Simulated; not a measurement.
# Cu2Se6Li4, r2SCAN: a self-consistent calculation at fixed positions

Program: an electronic-structure code (development build), plane waves with its own PAW datasets. The cell is a known structure type with other elements put in, at an estimated volume. It was generated, and needn't be a real material.

## Input

Lengths are in Å, energies in eV and positions fractional. Keys for the starting density, mixing and convergence are left out.

```yaml
crystal:
  lattice:
    - [0.0, 6.97397, 0.0]
    - [6.052931, -3.486985, 0.0]
    - [3.863957, 0.0, -6.440895]
  atoms:
    - { symbol: Cu, position: [0.15932, 0.4856, 0.8429] }
    - { symbol: Cu, position: [0.32628, 0.4856, 0.3429] }
    - { symbol: Se, position: [0.18079, 0.20634, 0.7315] }
    - { symbol: Se, position: [0.02555, 0.20634, 0.2315] }
    - { symbol: Se, position: [0.53428, 0.86988, 0.7212] }
    - { symbol: Se, position: [0.3356, 0.86988, 0.2212] }
    - { symbol: Se, position: [0.85252, 0.53364, 0.7492] }
    - { symbol: Se, position: [0.68112, 0.53364, 0.2492] }
    - { symbol: Li, position: [0.496, 0.122, 0.84] }
    - { symbol: Li, position: [0.626, 0.122, 0.34] }
    - { symbol: Li, position: [0.783, 0.744, 0.897] }
    - { symbol: Li, position: [0.961, 0.744, 0.397] }
kpoints:
  mp_grid: { grid: [3, 4, 3], shift: [0.0, 0.0, 0.0] }
magnetization:
  spin_polarized: false
scf:
  occupations: { method: gaussian, width: 0.0416 }
  lower_state_search: "off"
hamiltonian:
  pseudopotentials: { kind: paw }
  xc: r2scan
basis:
  ecutwfc: 500
```

## Result

- Free energy: -46956.3012 eV per cell, -3913.0251 eV per atom (its zero depends on the PAW datasets)
- Energy extrapolated to zero smearing: -46956.2931 eV per cell
- Valence electrons: 146
- k-points at the start of the run: 19
- Spin: not polarised

Electrons near each atom are the smooth valence density's integral over a sphere (radii in Å: Cu 1.40, Se 1.40, Li 1.40). The spheres may overlap, only waves up to 11 Å⁻¹ are summed, and the values aren't ionic charges.

| Atom | Electrons |
|---|---|
| Cu 1 | 18.40 |
| Cu 2 | 18.40 |
| Se 3 | 14.84 |
| Se 4 | 14.83 |
| Se 5 | 14.95 |
| Se 6 | 14.95 |
| Se 7 | 14.99 |
| Se 8 | 14.99 |
| Li 9 | 2.90 |
| Li 10 | 2.90 |
| Li 11 | 3.04 |
| Li 12 | 3.04 |

Long-wave Fourier components of the smooth valence density, as its integral over the cell times exp(-iG·r), in electrons:

| h k l | d, Å | Re | Im |
|---|---|---|---|
| 1 0 0 | 5.789 | 1.40 | -25.4 |
| 1 -1 0 | 5.789 | 1.40 | 25.4 |
| 0 1 0 | 5.191 | -31.5 | -2.11 |
| 1 0 1 | 5.093 | 6.43 | 12.0 |
| 1 -1 -1 | 5.093 | -6.43 | 12.0 |
| 1 0 -1 | 3.798 | 11.7 | -12.3 |
| 1 -1 1 | 3.798 | -11.7 | -12.3 |
| 0 1 2 | 3.727 | 15.0 | -29.0 |
| 1 1 1 | 3.492 | -15.9 | -53.7 |
| 1 -2 -1 | 3.492 | 15.9 | -53.7 |
| 2 -1 0 | 3.487 | 51.9 | 0.00 |
| 1 0 2 | 3.236 | 14.8 | 12.0 |
| 1 -1 -2 | 3.236 | 14.8 | -12.0 |
| 0 0 2 | 3.220 | -78.3 | 21.0 |

This state isn't known to be the ground state.
